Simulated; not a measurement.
# Ga4La2, a composed functional: a self-consistent calculation at fixed positions

Program: an electronic-structure code (development build), plane waves with its own PAW datasets. The cell is a known structure type with other elements put in, then strained and with its atoms displaced. It was generated, and needn't be a real material.

## Input

Lengths are in Å, energies in eV and positions fractional. Keys for the starting density, mixing and convergence are left out.

```yaml
crystal:
  lattice:
    - [0.095037, 4.415405, 0.072637]
    - [4.050348, 0.095037, 0.015091]
    - [2.047275, 2.132877, -7.486092]
  atoms:
    - { symbol: Ga, position: [0.394992, 0.449214, 0.169798] }
    - { symbol: Ga, position: [0.180834, 0.642116, 0.66173] }
    - { symbol: Ga, position: [0.315537, 0.828375, 0.318352] }
    - { symbol: Ga, position: [0.562608, 0.551329, 0.84733] }
    - { symbol: La, position: [0.008247, 0.991285, 0.984636] }
    - { symbol: La, position: [0.739576, 0.223598, 0.478462] }
kpoints:
  mp_grid: { grid: [4, 5, 3], shift: [0.0, 0.5, 0.5] }
magnetization:
  spin_polarized: false
scf:
  occupations: { method: fermi_dirac }
  lower_state_search: "off"
hamiltonian:
  pseudopotentials: { kind: paw }
  xc: { exchange: r2scan, correlation: pbesol }
basis:
  ecutwfc: 500
```

## Result

- Free energy: -27735.1957 eV per cell, -4622.5326 eV per atom (its zero depends on the PAW datasets)
- Energy extrapolated to zero smearing: -27735.1426 eV per cell
- Valence electrons: 74
- k-points at the start of the run: 31
- Spin: not polarised

Electrons near each atom are the smooth valence density's integral over a sphere (radii in Å: Ga 1.40, La 1.40). The spheres may overlap, only waves up to 11 Å⁻¹ are summed, and the values aren't ionic charges.

| Atom | Electrons |
|---|---|
| Ga 1 | 12.52 |
| Ga 2 | 12.16 |
| Ga 3 | 12.49 |
| Ga 4 | 12.21 |
| La 5 | 8.25 |
| La 6 | 8.21 |

Long-wave Fourier components of the smooth valence density, as its integral over the cell times exp(-iG·r), in electrons:

| h k l | d, Å | Re | Im |
|---|---|---|---|
| 0 0 1 | 7.527 | 1.44 | -1.77 |
| 1 0 0 | 4.270 | -12.2 | -16.0 |
| 1 0 1 | 4.196 | -12.5 | 9.50 |
| 0 1 0 | 3.914 | -14.5 | 11.8 |
| 0 1 1 | 3.903 | -9.05 | -10.7 |
| 0 0 2 | 3.763 | -9.52 | 2.11 |
| 1 0 -1 | 3.367 | 3.81 | -4.18 |
| 1 0 2 | 3.261 | 1.14 | 7.88 |
| 0 1 -1 | 3.160 | -0.42 | 5.55 |
| 0 1 2 | 3.141 | 8.36 | -3.05 |
| 1 1 1 | 3.051 | 0.26 | -2.70 |
| 1 -1 0 | 2.917 | -0.25 | 3.77 |
| 1 1 0 | 2.854 | 28.2 | 3.36 |
| 1 1 2 | 2.801 | 20.1 | 4.12 |

This state isn't known to be the ground state.
